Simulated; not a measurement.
# Li2ZnSb, PBE0: a self-consistent calculation at fixed positions

Program: an electronic-structure code (development build), plane waves with its own PAW datasets. The cell is a known structure type with other elements put in, at an estimated volume. It was generated, and needn't be a real material.

## Input

Lengths are in Å, energies in eV and positions fractional. Keys for the starting density, mixing and convergence are left out.

```yaml
crystal:
  lattice:
    - [0.0, 3.325515, 3.325515]
    - [3.325515, 0.0, 3.325515]
    - [3.325515, 3.325515, 0.0]
  atoms:
    - { symbol: Li, position: [0.5, 0.5, 0.5] }
    - { symbol: Zn, position: [0.75, 0.75, 0.75] }
    - { symbol: Sb, position: [0.0, 0.0, 0.0] }
    - { symbol: Li, position: [0.25, 0.25, 0.25] }
kpoints:
  mp_grid: { grid: [3, 3, 3], shift: [0, 0, 0] }
magnetization:
  spin_polarized: false
scf:
  occupations: { method: fermi_dirac }
hamiltonian:
  pseudopotentials: { kind: paw }
  xc: pbe0
basis:
  ecutwfc: 420
```

## Result

The hybrid ran on the mesh above. Its free energy and density were then corrected to a 5×5×5 mesh, by adding the change that a PBE run showed between the two meshes.

- Free energy: -10217.5540 eV per cell, -2554.3885 eV per atom (its zero depends on the PAW datasets)
- Valence electrons: 33
- k-points at the start of the run: 4
- Spin: not polarised

Electrons near each atom are the smooth valence density's integral over a sphere (radii in Å: Li 1.40, Zn 1.40, Sb 1.40). The spheres may overlap, only waves up to 11 Å⁻¹ are summed, and the values aren't ionic charges.

| Atom | Electrons |
|---|---|
| Li 1 | 2.52 |
| Zn 2 | 11.10 |
| Sb 3 | 13.10 |
| Li 4 | 2.64 |

Long-wave Fourier components of the smooth valence density, as the integral over the cell of the density times exp(-iG·r), in electrons:

| h k l | d, Å | Re | Im |
|---|---|---|---|
| 0 1 0 | 3.840 | 8.56 | 7.40 |
| 1 0 0 | 3.840 | 8.56 | 7.40 |
| 1 1 1 | 3.840 | 8.56 | -7.40 |
| 0 0 1 | 3.840 | 8.56 | 7.40 |
| 1 1 0 | 3.325 | 0.71 | 0.00 |
| 0 1 1 | 3.325 | 0.71 | 0.00 |
| 1 0 1 | 3.325 | 0.71 | 0.00 |
| 1 -1 0 | 2.352 | 17.4 | 0.00 |
| 0 1 -1 | 2.352 | 17.4 | 0.00 |
| 1 0 -1 | 2.352 | 17.4 | 0.00 |
| 1 2 1 | 2.352 | 17.4 | 0.00 |
| 2 1 1 | 2.352 | 17.4 | 0.00 |
| 1 1 2 | 2.352 | 17.4 | 0.00 |
| 0 2 1 | 2.005 | 4.34 | -4.93 |

This state isn't known to be the ground state.
